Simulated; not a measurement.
# CrTe, a composed functional: a self-consistent calculation at fixed positions

Program: an electronic-structure code (development build), plane waves with its own PAW datasets. The cell is a known structure type with other elements put in, at an estimated volume. It was generated, and needn't be a real material.

## Input

Lengths are in Å, energies in eV and positions fractional. Keys for the starting density, mixing and convergence are left out.

```yaml
crystal:
  lattice:
    - [0.0, 2.911327, 2.911327]
    - [2.911327, 0.0, 2.911327]
    - [2.911327, 2.911327, 0.0]
  atoms:
    - { symbol: Cr, position: [0.0, 0.0, 0.0] }
    - { symbol: Te, position: [0.5, 0.5, 0.5] }
kpoints:
  mp_grid: { grid: [3, 3, 3], shift: [0, 0, 0] }
magnetization:
  spin_polarized: false
scf:
  occupations: { method: fermi_dirac }
hamiltonian:
  pseudopotentials: { kind: paw }
  xc:
    exchange: pbe
    correlation: pbe
    exx: { coeff: 0.356, omega: 0.107 }
basis:
  ecutwfc: 420
```

## Result

The hybrid ran on the mesh above. Its free energy and density were then corrected to a 5×5×5 mesh, by adding the change that a PBE run showed between the two meshes.

- Free energy: -10358.4257 eV per cell, -5179.2129 eV per atom (its zero depends on the PAW datasets)
- Valence electrons: 30
- k-points at the start of the run: 4
- Spin: not polarised

Electrons near each atom are the smooth valence density's integral over a sphere (radii in Å: Cr 1.40, Te 1.40). The spheres may overlap, only waves up to 11 Å⁻¹ are summed, and the values aren't ionic charges.

| Atom | Electrons |
|---|---|
| Cr 1 | 12.82 |
| Te 2 | 14.15 |

Long-wave Fourier components of the smooth valence density, as its integral over the cell times exp(-iG·r), in electrons:

| h k l | d, Å | Re | Im |
|---|---|---|---|
| 0 1 0 | 3.362 | -0.33 | 0.00 |
| 1 0 0 | 3.362 | -0.33 | 0.00 |
| 0 0 1 | 3.362 | -0.33 | 0.00 |
| 1 1 1 | 3.362 | -0.33 | 0.00 |
| 0 1 1 | 2.911 | 18.2 | 0.00 |
| 1 0 1 | 2.911 | 18.2 | 0.00 |
| 1 1 0 | 2.911 | 18.2 | 0.00 |
| 0 1 -1 | 2.059 | 13.1 | 0.00 |
| 1 0 -1 | 2.059 | 13.1 | 0.00 |
| 1 1 2 | 2.059 | 13.1 | 0.00 |
| 1 2 1 | 2.059 | 13.1 | 0.00 |
| 1 -1 0 | 2.059 | 13.1 | 0.00 |
| 2 1 1 | 2.059 | 13.1 | 0.00 |
| 0 2 1 | 1.756 | 0.76 | 0.00 |

A later search on this cell and these settings reached a state 1187 meV per atom lower, so the state above isn't the ground state.
